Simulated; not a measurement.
# O3SrHf, PBE: a self-consistent calculation at fixed positions

Program: an electronic-structure code (development build), plane waves with its own PAW datasets. The cell is strained, with displaced atoms. It was generated, and needn't be a real material.

## Input

Lengths are in Å, energies in eV and positions fractional. Keys for the starting density, mixing and convergence are left out.

```yaml
crystal:
  lattice:
    - [4.118078, 0.003779, -0.001918]
    - [0.003779, 4.157232, -0.031925]
    - [-0.001918, -0.031925, 4.027291]
  atoms:
    - { symbol: O, position: [0.49603, 0.998223, 0.977604] }
    - { symbol: O, position: [0.999317, 0.495912, 0.029782] }
    - { symbol: O, position: [0.993008, 0.986014, 0.48771] }
    - { symbol: Sr, position: [0.499177, 0.505241, 0.493516] }
    - { symbol: Hf, position: [0.985978, 0.011756, 0.001906] }
kpoints:
  mp_grid: { grid: [5, 4, 5], shift: [0.5, 0.0, 0.5] }
magnetization:
  spin_polarized: false
scf:
  occupations: { method: fermi_dirac }
  lower_state_search: "off"
hamiltonian:
  pseudopotentials: { kind: paw }
  xc: pbe
basis:
  ecutwfc: 420
```

## Result

- Free energy: -20976.7736 eV per cell, -4195.3547 eV per atom (its zero depends on the PAW datasets)
- Energy extrapolated to zero smearing: -20976.7736 eV per cell
- Valence electrons: 54
- k-points at the start of the run: 51
- Spin: not polarised

Electrons near each atom are the smooth valence density's integral over a sphere (radii in Å: O 0.95, Sr 1.40, Hf 1.40). The spheres may overlap, only waves up to 11 Å⁻¹ are summed, and the values aren't ionic charges.

| Atom | Electrons |
|---|---|
| O 1 | 5.76 |
| O 2 | 5.75 |
| O 3 | 5.80 |
| Sr 4 | 7.98 |
| Hf 5 | 24.70 |

Long-wave Fourier components of the smooth valence density, as the integral over the cell of the density times exp(-iG·r), in electrons:

| h k l | d, Å | Re | Im |
|---|---|---|---|
| 0 1 0 | 4.157 | 19.4 | -0.92 |
| 1 0 0 | 4.118 | 19.4 | 1.89 |
| 0 0 1 | 4.027 | 19.2 | -1.15 |
| 1 1 0 | 2.928 | 17.1 | 0.41 |
| 1 -1 0 | 2.923 | 16.8 | 2.78 |
| 0 1 -1 | 2.915 | 17.1 | -2.98 |
| 1 0 -1 | 2.881 | 16.7 | 3.06 |
| 1 0 1 | 2.878 | 16.8 | -0.60 |
| 0 1 1 | 2.870 | 16.8 | -0.76 |
| 1 1 -1 | 2.381 | 0.06 | -0.02 |
| 1 -1 1 | 2.377 | -0.07 | 2.00 |
| 1 1 1 | 2.355 | 0.19 | -0.86 |
| 1 -1 -1 | 2.354 | -0.10 | 2.83 |
| 0 2 0 | 2.078 | 24.8 | -1.22 |

This state isn't known to be the ground state.
